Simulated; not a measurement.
# O2Cu2Cs2, r2SCAN with spin-orbit coupling: a self-consistent calculation at fixed positions

Program: an electronic-structure code (development build), plane waves with its own PAW datasets. The cell is strained, with displaced atoms. It was generated, and needn't be a real material.

## Input

Lengths are in Å, energies in eV and positions fractional. Keys for the starting density, mixing and convergence are left out.

```yaml
crystal:
  lattice:
    - [6.061358, -0.055772, 0.09259]
    - [3.079076, -5.287245, -0.050995]
    - [-0.079829, -0.096662, -5.014629]
  atoms:
    - { symbol: O, position: [0.897125, 0.238627, 0.76809] }
    - { symbol: O, position: [0.125686, 0.741286, 0.271313] }
    - { symbol: Cu, position: [0.984983, 0.988755, 0.020023], spin: 1, spin_axis: [-0.01591, -0.01927, -0.99969] }
    - { symbol: Cu, position: [0.993788, 0.993444, 0.518216], spin: 1, spin_axis: [-0.01591, -0.01927, -0.99969] }
    - { symbol: Cs, position: [0.335561, 0.3356, 0.752874] }
    - { symbol: Cs, position: [0.684127, 0.649745, 0.266878] }
kpoints:
  mp_grid: { grid: [4, 4, 4], shift: [0.5, 0.5, 0.5] }
magnetization:
  noncollinear: true
  spin_orbit: true
scf:
  occupations: { method: fermi_dirac }
hamiltonian:
  pseudopotentials: { kind: paw_fr }
  xc: r2scan
basis:
  ecutwfc: 500
```

## Result

- Free energy: -25743.4779 eV per cell, -4290.5797 eV per atom (its zero depends on the PAW datasets)
- Energy extrapolated to zero smearing: -25743.4778 eV per cell
- Valence electrons: 68
- k-points at the start of the run: 64
- Spin: spinor wavefunctions, with every site's spin moment under 0.01 μB

Electrons near each atom are the smooth valence density's integral over a sphere (radii in Å: O 0.95, Cu 1.40, Cs 1.40). The spheres may overlap, only waves up to 11 Å⁻¹ are summed, and the values aren't ionic charges.

| Atom | Electrons |
|---|---|
| O 1 | 5.67 |
| O 2 | 5.68 |
| Cu 3 | 19.38 |
| Cu 4 | 19.13 |
| Cs 5 | 6.69 |
| Cs 6 | 6.70 |

Long-wave Fourier components of the smooth valence density, as the integral over the cell of the density times exp(-iG·r), in electrons:

| h k l | d, Å | Re | Im |
|---|---|---|---|
| 1 1 0 | 5.293 | 35.9 | 4.27 |
| 0 1 0 | 5.256 | 27.8 | 1.61 |
| 1 0 0 | 5.206 | 37.4 | 2.05 |
| 0 0 1 | 5.010 | -0.65 | -0.14 |
| 0 1 1 | 3.698 | 17.5 | -0.45 |
| 1 0 -1 | 3.696 | -0.95 | 1.37 |
| 1 1 -1 | 3.654 | -0.52 | 0.95 |
| 1 1 1 | 3.623 | 0.39 | 0.70 |
| 0 1 -1 | 3.559 | -16.5 | -1.95 |
| 1 0 1 | 3.529 | 0.70 | 1.10 |
| 1 2 0 | 3.059 | 28.1 | 5.03 |
| 2 1 0 | 3.029 | 43.5 | 4.31 |
| 1 -1 0 | 3.008 | 29.1 | 0.49 |
| 2 2 0 | 2.647 | 23.0 | 6.69 |

This state isn't known to be the ground state.
